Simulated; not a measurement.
# Hf2Nb2O8, PBE with spin-orbit coupling: a self-consistent calculation at fixed positions

Program: an electronic-structure code (development build), plane waves with its own PAW datasets. The cell is a known structure type with other elements put in, at an estimated volume. It was generated, and needn't be a real material.

## Input

Lengths are in Å, energies in eV and positions fractional. Keys for the starting density, mixing and convergence are left out.

```yaml
crystal:
  lattice:
    - [-0.398032, 0.0, 4.864463]
    - [5.167377, 0.0, 0.0]
    - [2.384672, 5.326641, 2.432231]
  atoms:
    - { symbol: Hf, position: [0.87922, 0.12922, 0.24156] }
    - { symbol: Hf, position: [0.12078, 0.87078, 0.75844] }
    - { symbol: Nb, position: [0.35381, 0.60381, 0.29238] }
    - { symbol: Nb, position: [0.64619, 0.39619, 0.70762] }
    - { symbol: O, position: [0.48739, 0.29209, 0.43102] }
    - { symbol: O, position: [0.08159, 0.77689, 0.43102] }
    - { symbol: O, position: [0.51261, 0.70791, 0.56898] }
    - { symbol: O, position: [0.91841, 0.22311, 0.56898] }
    - { symbol: O, position: [0.79063, 0.44823, 0.91134] }
    - { symbol: O, position: [0.29803, 0.14043, 0.91134] }
    - { symbol: O, position: [0.20937, 0.55177, 0.08866] }
    - { symbol: O, position: [0.70197, 0.85957, 0.08866] }
kpoints:
  mp_grid: { grid: [4, 4, 4], shift: [0.5, 0.5, 0.5] }
magnetization:
  noncollinear: true
  spin_orbit: true
scf:
  occupations: { method: fermi_dirac }
hamiltonian:
  pseudopotentials: { kind: paw_fr }
  xc: pbe
basis:
  ecutwfc: 420
```

## Result

- Free energy: -45136.6101 eV per cell, -3761.3842 eV per atom (its zero depends on the PAW datasets)
- Energy extrapolated to zero smearing: -45136.5079 eV per cell
- Valence electrons: 126
- k-points at the start of the run: 64 (the crystal's symmetry wasn't imposed)
- Spin: spinor wavefunctions, with every site's spin moment under 0.01 μB

Electrons near each atom are the smooth valence density's integral over a sphere (radii in Å: Hf 1.40, Nb 1.40, O 0.95). The spheres may overlap, only waves up to 11 Å⁻¹ are summed, and the values aren't ionic charges.

| Atom | Electrons |
|---|---|
| Hf 1 | 23.89 |
| Hf 2 | 23.89 |
| Nb 3 | 13.36 |
| Nb 4 | 13.36 |
| O 5 | 5.87 |
| O 6 | 5.87 |
| O 7 | 5.87 |
| O 8 | 5.87 |
| O 9 | 5.88 |
| O 10 | 5.88 |
| O 11 | 5.88 |
| O 12 | 5.88 |

Long-wave Fourier components of the smooth valence density, as its integral over the cell times exp(-iG·r), in electrons:

| h k l | d, Å | Re | Im |
|---|---|---|---|
| 0 0 1 | 5.327 | -4.26 | 0.00 |
| 0 1 0 | 4.637 | 9.93 | 0.00 |
| 0 1 1 | 4.637 | -9.93 | 0.00 |
| 1 0 0 | 4.425 | 17.4 | 0.00 |
| 1 0 1 | 4.425 | 17.4 | 0.00 |
| 1 -1 1 | 3.033 | 48.8 | 0.00 |
| 1 -1 -1 | 3.033 | -48.8 | 0.00 |
| 0 1 -1 | 2.924 | 14.2 | 0.00 |
| 0 1 2 | 2.924 | -14.2 | 0.00 |
| 1 0 -1 | 2.868 | -7.15 | 0.00 |
| 1 0 2 | 2.868 | -7.15 | 0.00 |
| 1 1 0 | 2.866 | 45.6 | 0.00 |
| 1 1 2 | 2.866 | -45.6 | 0.00 |
| 0 0 2 | 2.663 | -24.0 | 0.00 |

This state isn't known to be the ground state.
